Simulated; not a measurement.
# Pb2SrAl2, a composed functional: a self-consistent calculation at fixed positions

Program: an electronic-structure code (development build), plane waves with its own PAW datasets. The cell is strained, with displaced atoms. It was generated, and needn't be a real material.

## Input

Lengths are in Å, energies in eV and positions fractional. Keys for the starting density, mixing and convergence are left out.

```yaml
crystal:
  lattice:
    - [0.054184, 4.408316, 0.106752]
    - [4.508252, 0.054184, 0.012586]
    - [2.265429, 2.097331, -5.549946]
  atoms:
    - { symbol: Pb, position: [0.383739, 0.381894, 0.239368] }
    - { symbol: Pb, position: [0.610493, 0.623252, 0.74875] }
    - { symbol: Sr, position: [0.013856, 0.007259, 0.990512] }
    - { symbol: Al, position: [0.755796, 0.249911, 0.494896] }
    - { symbol: Al, position: [0.231498, 0.759204, 0.512375] }
kpoints:
  mp_grid: { grid: [4, 4, 3], shift: [0.0, 0.0, 0.5] }
magnetization:
  spin_polarized: false
scf:
  occupations: { method: fermi_dirac }
  lower_state_search: "off"
hamiltonian:
  pseudopotentials: { kind: paw }
  xc: { exchange: { rpbe: 0.18, pbe: 0.82 }, correlation: pbesol }
basis:
  ecutwfc: 420
```

## Result

- Free energy: -28482.0394 eV per cell, -5696.4079 eV per atom (its zero depends on the PAW datasets)
- Energy extrapolated to zero smearing: -28482.0080 eV per cell
- Valence electrons: 44
- k-points at the start of the run: 26
- Spin: not polarised

Electrons near each atom are the smooth valence density's integral over a sphere (radii in Å: Pb 1.40, Sr 1.40, Al 1.40). The spheres may overlap, only waves up to 11 Å⁻¹ are summed, and the values aren't ionic charges.

| Atom | Electrons |
|---|---|
| Pb 1 | 12.46 |
| Pb 2 | 12.51 |
| Sr 3 | 8.11 |
| Al 4 | 2.26 |
| Al 5 | 2.28 |

Long-wave Fourier components of the smooth valence density, as its integral over the cell times exp(-iG·r), in electrons:

| h k l | d, Å | Re | Im |
|---|---|---|---|
| 0 0 1 | 5.605 | 4.44 | 0.57 |
| 0 1 0 | 4.189 | -7.97 | -0.06 |
| 0 1 1 | 4.175 | -7.90 | -0.19 |
| 1 0 0 | 4.167 | -8.45 | -0.83 |
| 1 0 1 | 4.033 | -6.95 | -0.90 |
| 1 1 1 | 3.188 | 19.6 | 0.28 |
| 1 -1 0 | 3.112 | 19.2 | 0.25 |
| 1 0 -1 | 2.919 | 13.5 | -0.84 |
| 0 1 -1 | 2.883 | 14.0 | -0.97 |
| 0 1 2 | 2.870 | 14.2 | 0.89 |
| 1 1 0 | 2.818 | 6.37 | -0.55 |
| 0 0 2 | 2.802 | -9.16 | -0.59 |
| 1 0 2 | 2.784 | 14.0 | 1.05 |
| 1 -1 -1 | 2.757 | 5.76 | -0.35 |

This state isn't known to be the ground state.
